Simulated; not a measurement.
# CeRbTe2, PBE +U: a self-consistent calculation at fixed positions

Program: an electronic-structure code (development build), plane waves with its own PAW datasets. The cell is strained, with displaced atoms. It was generated, and needn't be a real material.

## Input

Lengths are in Å, energies in eV and positions fractional. Keys for the starting density, mixing and convergence are left out.

```yaml
crystal:
  lattice:
    - [4.726061, -0.004942, 0.024423]
    - [-2.367311, 4.09075, -0.008183]
    - [-2.320117, 1.373676, 8.784796]
  atoms:
    - { symbol: Ce, position: [0.010373, 0.975263, 0.99861] }
    - { symbol: Rb, position: [0.4979, 0.500696, 0.505279] }
    - { symbol: Te, position: [0.177308, 0.714804, 0.791395] }
    - { symbol: Te, position: [0.738823, 0.290424, 0.218997] }
kpoints:
  mp_grid: { grid: [5, 5, 2], shift: [0.5, 0.5, 0.5] }
magnetization:
  spin_polarized: true
scf:
  occupations: { method: gaussian, width: 0.0143 }
hamiltonian:
  pseudopotentials: { kind: paw }
  xc: pbe
  hubbard:
    projectors: all-electron-ortho-atomic
    sites: [{ species: Ce, l: f, u_eff: 4.98 }]
basis:
  ecutwfc: 420
```

## Result

- Free energy: -23807.5627 eV per cell, -5951.8907 eV per atom (its zero depends on the PAW datasets)
- Energy extrapolated to zero smearing: -23807.5627 eV per cell
- Valence electrons: 53
- k-points at the start of the run: 25
- Spin: collinear
- Total spin moment of the cell: about 1.0 μB

Electrons near each atom are the smooth valence density's integral over a sphere (radii in Å: Ce 1.40, Rb 1.40, Te 1.40). The spheres may overlap, only waves up to 11 Å⁻¹ are summed, and the values aren't ionic charges. The spin moments are the program's own, from other spheres that don't overlap.

| Atom | Electrons | Spin moment, μB |
|---|---|---|
| Ce 1 | 9.20 | 0.99 |
| Rb 2 | 7.46 | 0.00 |
| Te 3 | 14.21 | -0.01 |
| Te 4 | 14.16 | -0.01 |

Eigenvalues of the Hubbard occupation matrices (spin up; spin down):

- Ce 1 4f: 0.00 0.00 0.01 0.01 0.01 0.02 1.00; 0.00 0.00 0.00 0.00 0.01 0.01 0.01

Long-wave Fourier components of the smooth valence density, as its integral over the cell times exp(-iG·r), in electrons:

| h k l | d, Å | Re | Im |
|---|---|---|---|
| 0 0 1 | 8.795 | 9.23 | 0.11 |
| 0 0 2 | 4.398 | -8.94 | 1.17 |
| 1 0 0 | 4.046 | 5.41 | 0.65 |
| 1 -1 -1 | 4.042 | -3.24 | -3.15 |
| 0 1 0 | 4.039 | -4.60 | 1.17 |
| 1 -1 0 | 3.920 | -10.3 | -7.74 |
| 0 1 1 | 3.907 | -11.2 | 2.00 |
| 1 0 -1 | 3.894 | -8.16 | -6.37 |
| 1 0 1 | 3.490 | 31.4 | 4.48 |
| 0 1 -1 | 3.472 | 29.4 | 1.27 |
| 1 -1 -2 | 3.467 | 28.6 | 5.68 |
| 1 -1 1 | 3.248 | -4.80 | -2.40 |
| 0 1 2 | 3.235 | -3.86 | 1.58 |
| 1 0 -2 | 3.216 | -10.9 | -4.70 |

This state isn't known to be the ground state. An open f shell has many self-consistent states, and a run often ends in a higher one.
